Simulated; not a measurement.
# O2LiCr, PBE0: a self-consistent calculation at fixed positions

Program: an electronic-structure code (development build), plane waves with its own PAW datasets. The cell matches entry 1532839 of the Crystallography Open Database, at 0.982 times its volume per atom.

## Input

Lengths are in Å, energies in eV and positions fractional. Keys for the starting density, mixing and convergence are left out.

```yaml
crystal:
  lattice:
    - [2.883422, 0.0, 0.0]
    - [-1.441711, 2.497117, 0.0]
    - [0.0, -1.664741, 4.781222]
  atoms:
    - { symbol: O, position: [0.2416, 0.4832, 0.7248] }
    - { symbol: O, position: [0.7584, 0.5168, 0.2752] }
    - { symbol: Li, position: [0.0, 0.0, 0.0] }
    - { symbol: Cr, position: [0.5, 0.0, 0.5], spin: 3.0 }
kpoints:
  mp_grid: { grid: [4, 5, 2], shift: [0, 0, 0] }
magnetization:
  spin_polarized: true
scf:
  occupations: { method: fermi_dirac }
hamiltonian:
  pseudopotentials: { kind: paw }
  xc: pbe0
basis:
  ecutwfc: 420
```

## Result

The hybrid ran on the mesh above. Its free energy and density were then corrected to a 7×7×4 mesh, by adding the change that a PBE run showed between the two meshes.

- Free energy: -4720.5294 eV per cell, -1180.1323 eV per atom (its zero depends on the PAW datasets)
- Valence electrons: 29
- Spin: collinear
- Total spin moment of the cell: about 3.0 μB

Electrons near each atom are the smooth valence density's integral over a sphere (radii in Å: O 0.95, Li 1.40, Cr 1.40). The spheres may overlap, only waves up to 11 Å⁻¹ are summed, and the values aren't ionic charges. The spin moments are the program's own, from other spheres that don't overlap.

| Atom | Electrons | Spin moment, μB |
|---|---|---|
| O 1 | 5.82 | 0.03 |
| O 2 | 5.82 | 0.03 |
| Li 3 | 3.35 | 0.00 |
| Cr 4 | 14.25 | 2.45 |

Long-wave Fourier components of the smooth valence density, as its integral over the cell times exp(-iG·r), in electrons:

| h k l | d, Å | Re | Im |
|---|---|---|---|
| 0 0 1 | 4.781 | -10.9 | 0.00 |
| 0 1 -1 | 2.460 | -5.95 | 0.00 |
| 1 0 0 | 2.460 | -5.95 | 0.00 |
| 1 -1 0 | 2.460 | -5.95 | 0.00 |
| 0 0 2 | 2.391 | 2.36 | 0.00 |
| 1 0 -1 | 2.358 | 1.99 | 0.00 |
| 1 -1 1 | 2.358 | 1.99 | 0.00 |
| 0 1 0 | 2.358 | 1.99 | 0.00 |
| 1 0 1 | 2.049 | 14.5 | 0.00 |
| 1 -1 -1 | 2.049 | 14.5 | 0.00 |
| 0 1 -2 | 2.049 | 14.5 | 0.00 |
| 0 1 1 | 1.883 | -3.31 | 0.00 |
| 1 0 -2 | 1.883 | -3.31 | 0.00 |
| 1 -1 2 | 1.883 | -3.31 | 0.00 |

This state isn't known to be the ground state. A hybrid can settle in a wrong state on a partly filled d or f shell, so these values are doubtful.
